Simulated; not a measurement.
# ZnFeSbGa4La2, a composed functional: a self-consistent calculation at fixed positions

Program: an electronic-structure code (development build), plane waves with its own PAW datasets. The cell is a stack of two films. It was generated, and needn't be a real material.

## Input

Lengths are in Å, energies in eV and positions fractional. Keys for the starting density, mixing and convergence are left out.

```yaml
crystal:
  lattice:
    - [4.231999, -0.173924, 0.064124]
    - [0.171924, -4.03259, -0.020275]
    - [0.172861, 0.055292, 11.588505]
  atoms:
    - { symbol: Zn, position: [0.883395, 0.384975, 0.043295] }
    - { symbol: Fe, position: [0.360882, 0.850458, 0.069018] }
    - { symbol: Sb, position: [0.877303, 0.883712, 0.17866] }
    - { symbol: Ga, position: [0.945696, 0.925109, 0.390239] }
    - { symbol: Ga, position: [0.013867, 0.426411, 0.78272] }
    - { symbol: Ga, position: [0.98743, 0.480329, 0.517812] }
    - { symbol: Ga, position: [0.99823, 0.885152, 0.887142] }
    - { symbol: La, position: [0.476604, 0.404757, 0.288558] }
    - { symbol: La, position: [0.476121, 0.951637, 0.65495] }
kpoints:
  mp_grid: { grid: [4, 5, 2], shift: [0.5, 0.5, 0.5] }
magnetization:
  spin_polarized: false
scf:
  occupations: { method: fermi_dirac }
  lower_state_search: "off"
hamiltonian:
  pseudopotentials: { kind: paw }
  xc: { exchange: r2scan, correlation: pbe }
basis:
  ecutwfc: 500
```

## Result

- Free energy: -41994.8854 eV per cell, -4666.0984 eV per atom (its zero depends on the PAW datasets)
- Energy extrapolated to zero smearing: -41994.7635 eV per cell
- Valence electrons: 117
- k-points at the start of the run: 20
- Spin: not polarised

Electrons near each atom are the smooth valence density's integral over a sphere (radii in Å: Zn 1.40, Fe 1.40, Sb 1.40, Ga 1.40, La 1.40). The spheres may overlap, only waves up to 11 Å⁻¹ are summed, and the values aren't ionic charges.

| Atom | Electrons |
|---|---|
| Zn 1 | 11.36 |
| Fe 2 | 15.61 |
| Sb 3 | 13.65 |
| Ga 4 | 12.36 |
| Ga 5 | 12.25 |
| Ga 6 | 12.11 |
| Ga 7 | 12.23 |
| La 8 | 8.35 |
| La 9 | 8.15 |

Long-wave Fourier components of the smooth valence density, as its integral over the cell times exp(-iG·r), in electrons:

| h k l | d, Å | Re | Im |
|---|---|---|---|
| 0 0 1 | 11.584 | 13.3 | -10.2 |
| 0 0 2 | 5.792 | 5.22 | -5.26 |
| 1 0 0 | 4.219 | 36.1 | 5.76 |
| 0 1 0 | 4.022 | 6.63 | 15.6 |
| 1 0 1 | 4.004 | 6.60 | 4.75 |
| 1 0 -1 | 3.926 | -7.79 | -9.98 |
| 0 0 3 | 3.861 | -7.44 | -16.9 |
| 0 1 -1 | 3.813 | 0.79 | 18.6 |
| 0 1 1 | 3.786 | 16.3 | -2.36 |
| 1 0 2 | 3.461 | 4.23 | 17.5 |
| 1 0 -2 | 3.362 | 7.78 | -21.6 |
| 0 1 -2 | 3.322 | -5.37 | 2.90 |
| 0 1 2 | 3.286 | 0.28 | 4.43 |
| 1 1 0 | 3.041 | -2.47 | -2.07 |

This state isn't known to be the ground state.
